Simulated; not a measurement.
# N2OCH6, r2SCAN: a self-consistent calculation at fixed positions

Program: an electronic-structure code (development build), plane waves with its own PAW datasets. The system is an isolated atom, molecule or cluster in a periodic box.

## Input

Lengths are in Å, energies in eV and positions fractional. Keys for the starting density, mixing and convergence are left out.

```yaml
crystal:
  lattice:
    - [12.426842, 0.0, 0.0]
    - [0.0, 10.11567, 0.0]
    - [0.0, 0.0, 12.217646]
  atoms:
    - { symbol: "N", position: [0.515393205, 0.436381548, 0.446862702], spin: 0.25 }
    - { symbol: "N", position: [0.61843175, 0.487067324, 0.494388449], spin: 0.25 }
    - { symbol: O, position: [0.447222033, 0.539905162, 0.462161645], spin: 0.25 }
    - { symbol: C, position: [0.39200317, 0.510424465, 0.56050716], spin: 0.25 }
    - { symbol: H, position: [0.524016193, 0.427018463, 0.366378378] }
    - { symbol: H, position: [0.665232507, 0.416201541, 0.477977931] }
    - { symbol: H, position: [0.643335195, 0.552466404, 0.435670519] }
    - { symbol: H, position: [0.352091183, 0.424337385, 0.553165173] }
    - { symbol: H, position: [0.447277009, 0.500192089, 0.633621622] }
    - { symbol: H, position: [0.334767493, 0.583798459, 0.576224053] }
kpoints:
  mp_grid: { grid: [1, 1, 1], shift: [0.0, 0.0, 0.0] }
magnetization:
  spin_polarized: true
scf:
  occupations: { method: gaussian, width: 0.1039 }
hamiltonian:
  pseudopotentials: { kind: paw }
  xc: r2scan
basis:
  ecutwfc: 500
total_charge: -1
```

## Result

- Free energy: -1683.9404 eV per cell, -168.3940 eV per atom (its zero depends on the PAW datasets)
- Energy extrapolated to zero smearing: -1683.9351 eV per cell
- Valence electrons: 27
- k-points at the start of the run: 1
- Spin: collinear, with every site's spin moment under 0.01 μB

Electrons near each atom are the smooth valence density's integral over a sphere (radii in Å: N 1.02, O 0.95, C 1.06, H 0.66). The spheres may overlap, only waves up to 11 Å⁻¹ are summed, and the values aren't ionic charges.

| Atom | Electrons |
|---|---|
| N 1 | 5.61 |
| N 2 | 5.48 |
| O 3 | 6.04 |
| C 4 | 4.89 |
| H 5 | 1.03 |
| H 6 | 1.13 |
| H 7 | 0.97 |
| H 8 | 1.01 |
| H 9 | 0.84 |
| H 10 | 0.95 |

Long-wave Fourier components of the smooth valence density, as its integral over the cell times exp(-iG·r), in electrons:

| h k l | d, Å | Re | Im |
|---|---|---|---|
| 1 0 0 | 12.427 | -21.2 | -0.68 |
| 0 0 1 | 12.218 | -23.8 | -1.49 |
| 0 1 0 | 10.116 | -23.9 | -1.09 |
| 1 0 1 | 8.712 | 21.2 | 2.17 |
| 1 0 -1 | 8.712 | 17.3 | -1.28 |
| 1 1 0 | 7.845 | 20.8 | 1.67 |
| 1 -1 0 | 7.845 | 18.1 | -0.35 |
| 0 1 1 | 7.792 | 21.2 | 2.11 |
| 0 1 -1 | 7.792 | 22.5 | -0.27 |
| 1 1 1 | 6.601 | -20.1 | -2.77 |
| 1 1 -1 | 6.601 | -17.8 | 0.32 |
| 1 -1 1 | 6.601 | -18.8 | -0.92 |
| 1 -1 -1 | 6.601 | -14.2 | 1.85 |
| 2 0 0 | 6.213 | 10.3 | 1.79 |

This state isn't known to be the ground state.
